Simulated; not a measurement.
# Pb7KY4, PBE: a self-consistent calculation at fixed positions

Program: an electronic-structure code (development build), plane waves with its own PAW datasets. The cell is a crystal's, with a point defect. It was generated, and needn't be a real material.

## Input

Lengths are in Å, energies in eV and positions fractional. Keys for the starting density, mixing and convergence are left out.

```yaml
crystal:
  lattice:
    - [4.571739, 0.000183, 0.002648]
    - [2.285539, -8.254419, -0.001004]
    - [-0.005179, -0.002517, -8.91088]
  atoms:
    - { symbol: Pb, position: [0.453687, 0.134327, 0.366754] }
    - { symbol: Pb, position: [0.439866, 0.151807, 0.872634] }
    - { symbol: K, position: [0.596877, 0.876325, 0.115269] }
    - { symbol: Pb, position: [0.574427, 0.841177, 0.62622] }
    - { symbol: "Y", position: [0.098991, 0.825039, 0.366668] }
    - { symbol: "Y", position: [0.117922, 0.804615, 0.896101] }
    - { symbol: "Y", position: [0.913771, 0.231645, 0.157607] }
    - { symbol: "Y", position: [0.861674, 0.226226, 0.616427] }
    - { symbol: Pb, position: [0.706764, 0.48956, 0.386667] }
    - { symbol: Pb, position: [0.725788, 0.543342, 0.881142] }
    - { symbol: Pb, position: [0.315172, 0.492052, 0.119357] }
    - { symbol: Pb, position: [0.293517, 0.487485, 0.635044] }
kpoints:
  mp_grid: { grid: [4, 2, 2], shift: [0.5, 0.5, 0.5] }
magnetization:
  spin_polarized: false
scf:
  occupations: { method: fermi_dirac }
  lower_state_search: "off"
hamiltonian:
  pseudopotentials: { kind: paw }
  xc: pbe
basis:
  ecutwfc: 420
```

## Result

- Free energy: -100277.6607 eV per cell, -8356.4717 eV per atom (its zero depends on the PAW datasets)
- Energy extrapolated to zero smearing: -100277.5088 eV per cell
- Valence electrons: 151
- k-points at the start of the run: 8
- Spin: not polarised

Electrons near each atom are the smooth valence density's integral over a sphere (radii in Å: Pb 1.40, K 1.40, Y 1.40). The spheres may overlap, only waves up to 11 Å⁻¹ are summed, and the values aren't ionic charges.

| Atom | Electrons |
|---|---|
| Pb 1 | 12.21 |
| Pb 2 | 12.08 |
| K 3 | 8.05 |
| Pb 4 | 12.07 |
| Y 5 | 8.81 |
| Y 6 | 8.89 |
| Y 7 | 8.93 |
| Y 8 | 8.89 |
| Pb 9 | 12.20 |
| Pb 10 | 12.17 |
| Pb 11 | 12.17 |
| Pb 12 | 12.14 |

Long-wave Fourier components of the smooth valence density, as its integral over the cell times exp(-iG·r), in electrons:

| h k l | d, Å | Re | Im |
|---|---|---|---|
| 0 0 1 | 8.911 | -2.62 | 1.60 |
| 0 1 0 | 8.255 | -11.5 | -4.09 |
| 0 1 1 | 6.057 | -8.33 | 0.45 |
| 0 1 -1 | 6.054 | 4.32 | 4.21 |
| 0 0 2 | 4.455 | -0.02 | 4.00 |
| 1 0 0 | 4.406 | -22.3 | 2.56 |
| 1 1 0 | 4.406 | -0.83 | 1.53 |
| 0 2 0 | 4.127 | 5.96 | 1.30 |
| 1 0 -1 | 3.952 | 2.60 | -0.41 |
| 1 1 -1 | 3.951 | -2.74 | 8.95 |
| 1 1 1 | 3.948 | -1.61 | -2.49 |
| 1 0 1 | 3.948 | 1.80 | -8.33 |
| 0 1 2 | 3.922 | -2.92 | 10.7 |
| 0 1 -2 | 3.920 | -0.82 | -1.61 |

This state isn't known to be the ground state.
